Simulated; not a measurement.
# Pd2GeSe4, PBE with spin-orbit coupling: a self-consistent calculation at fixed positions

Program: an electronic-structure code (development build), plane waves with its own PAW datasets. The cell is a known structure type with other elements put in, at an estimated volume. It was generated, and needn't be a real material.

## Input

Lengths are in Å, energies in eV and positions fractional. Keys for the starting density, mixing and convergence are left out.

```yaml
crystal:
  lattice:
    - [0.0, 5.45326617, 0.0]
    - [5.45326617, 0.0, 0.0]
    - [2.72663308, 2.72663308, -5.40559669]
  atoms:
    - { symbol: Pd, position: [0.75, 0.25, 0.5], spin: 1, spin_axis: [0.41064, 0.41064, -0.8141] }
    - { symbol: Pd, position: [0.5, 0.5, 0.0], spin: 1, spin_axis: [0.41064, 0.41064, -0.8141] }
    - { symbol: Ge, position: [0.25, 0.75, 0.5] }
    - { symbol: Se, position: [0.1197, 0.6891, 0.2354] }
    - { symbol: Se, position: [0.3109, 0.3551, 0.7646] }
    - { symbol: Se, position: [0.6449, 0.0755, 0.2354] }
    - { symbol: Se, position: [0.9245, 0.8803, 0.7646] }
kpoints:
  mp_grid: { grid: [4, 4, 4], shift: [0.0, 0.0, 0.0] }
magnetization:
  noncollinear: true
  spin_orbit: true
scf:
  occupations: { method: gaussian, width: 0.2489 }
hamiltonian:
  pseudopotentials: { kind: paw_fr }
  xc: pbe
basis:
  ecutwfc: 420
```

## Result

- Free energy: -40122.3100 eV per cell, -5731.7586 eV per atom (its zero depends on the PAW datasets)
- Energy extrapolated to zero smearing: -40122.2249 eV per cell
- Valence electrons: 114
- k-points at the start of the run: 64
- Spin: spinor wavefunctions, with every site's spin moment under 0.01 μB

Electrons near each atom are the smooth valence density's integral over a sphere (radii in Å: Pd 1.40, Ge 1.40, Se 1.40). The spheres may overlap, only waves up to 11 Å⁻¹ are summed, and the values aren't ionic charges.

| Atom | Electrons |
|---|---|
| Pd 1 | 17.23 |
| Pd 2 | 17.20 |
| Ge 3 | 13.48 |
| Se 4 | 15.06 |
| Se 5 | 15.06 |
| Se 6 | 15.06 |
| Se 7 | 15.06 |

Long-wave Fourier components of the smooth valence density, as its integral over the cell times exp(-iG·r), in electrons:

| h k l | d, Å | Re | Im |
|---|---|---|---|
| 0 0 1 | 5.406 | -7.03 | 0.00 |
| 0 1 0 | 4.869 | -6.46 | 1.64 |
| 1 0 0 | 4.869 | -6.46 | -1.64 |
| 0 1 1 | 4.869 | -6.46 | -1.64 |
| 1 0 1 | 4.869 | -6.46 | 1.64 |
| 1 1 1 | 3.856 | -9.41 | 0.00 |
| 1 -1 0 | 3.856 | -9.41 | 0.00 |
| 1 1 0 | 3.139 | 34.0 | 41.5 |
| 1 -1 1 | 3.139 | 34.0 | 41.5 |
| 1 -1 -1 | 3.139 | 34.0 | -41.5 |
| 1 1 2 | 3.139 | 34.0 | -41.5 |
| 0 1 -1 | 3.006 | -17.2 | 6.73 |
| 1 0 -1 | 3.006 | -17.2 | -6.73 |
| 0 1 2 | 3.006 | -17.2 | -6.73 |

This state isn't known to be the ground state.
